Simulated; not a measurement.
# Lu2P2O8, PBE: a self-consistent calculation at fixed positions

Program: an electronic-structure code (development build), plane waves with its own PAW datasets. The cell matches entry 9011136 of the Crystallography Open Database, at 1.046 times its volume per atom.

## Input

Lengths are in Å, energies in eV and positions fractional. Keys for the starting density, mixing and convergence are left out.

```yaml
crystal:
  lattice:
    - [-3.447534, 3.447534, 3.022683]
    - [3.447534, -3.447534, 3.022683]
    - [3.447534, 3.447534, -3.022683]
  atoms:
    - { symbol: Lu, position: [0.875, 0.125, 0.75] }
    - { symbol: Lu, position: [0.125, 0.875, 0.25] }
    - { symbol: P, position: [0.625, 0.375, 0.25] }
    - { symbol: P, position: [0.375, 0.625, 0.75] }
    - { symbol: O, position: [0.6399, 0.2139, 0.426] }
    - { symbol: O, position: [0.2139, 0.2879, 0.574] }
    - { symbol: O, position: [0.2879, 0.2139, 0.074] }
    - { symbol: O, position: [0.2139, 0.6399, 0.926] }
    - { symbol: O, position: [0.3601, 0.7861, 0.574] }
    - { symbol: O, position: [0.7861, 0.3601, 0.074] }
    - { symbol: O, position: [0.7121, 0.7861, 0.926] }
    - { symbol: O, position: [0.7861, 0.7121, 0.426] }
kpoints:
  mp_grid: { grid: [4, 4, 4], shift: [0.5, 0.5, 0.5] }
magnetization:
  spin_polarized: false
scf:
  occupations: { method: fermi_dirac }
  lower_state_search: "off"
hamiltonian:
  pseudopotentials: { kind: paw }
  xc: pbe
basis:
  ecutwfc: 420
```

## Result

- Free energy: -35531.4668 eV per cell, -2960.9556 eV per atom (its zero depends on the PAW datasets)
- Energy extrapolated to zero smearing: -35531.4668 eV per cell
- Valence electrons: 108
- k-points at the start of the run: 11
- Spin: not polarised

Electrons near each atom are the smooth valence density's integral over a sphere (radii in Å: Lu 1.40, P 1.39, O 0.95). The spheres may overlap, only waves up to 11 Å⁻¹ are summed, and the values aren't ionic charges.

| Atom | Electrons |
|---|---|
| Lu 1 | 22.87 |
| Lu 2 | 22.87 |
| P 3 | 9.45 |
| P 4 | 9.45 |
| O 5 | 5.91 |
| O 6 | 5.91 |
| O 7 | 5.91 |
| O 8 | 5.91 |
| O 9 | 5.91 |
| O 10 | 5.91 |
| O 11 | 5.91 |
| O 12 | 5.91 |

Long-wave Fourier components of the smooth valence density, as its integral over the cell times exp(-iG·r), in electrons:

| h k l | d, Å | Re | Im |
|---|---|---|---|
| 0 1 0 | 4.546 | 20.4 | 0.00 |
| 0 1 -1 | 4.546 | -20.4 | 0.00 |
| 1 0 0 | 4.546 | 20.4 | 0.00 |
| 1 0 -1 | 4.546 | 20.4 | 0.00 |
| 1 -1 1 | 3.447 | -48.6 | 0.00 |
| 1 -1 -1 | 3.447 | 48.6 | 0.00 |
| 0 1 1 | 2.747 | 11.6 | 0.00 |
| 0 1 -2 | 2.747 | -11.6 | 0.00 |
| 1 0 1 | 2.747 | -11.6 | 0.00 |
| 1 0 -2 | 2.747 | -11.6 | 0.00 |
| 1 -2 0 | 2.747 | -11.6 | 0.00 |
| 1 -2 1 | 2.747 | -11.6 | 0.00 |
| 2 -1 0 | 2.747 | -11.6 | 0.00 |
| 2 -1 -1 | 2.747 | 11.6 | 0.00 |

This state isn't known to be the ground state.
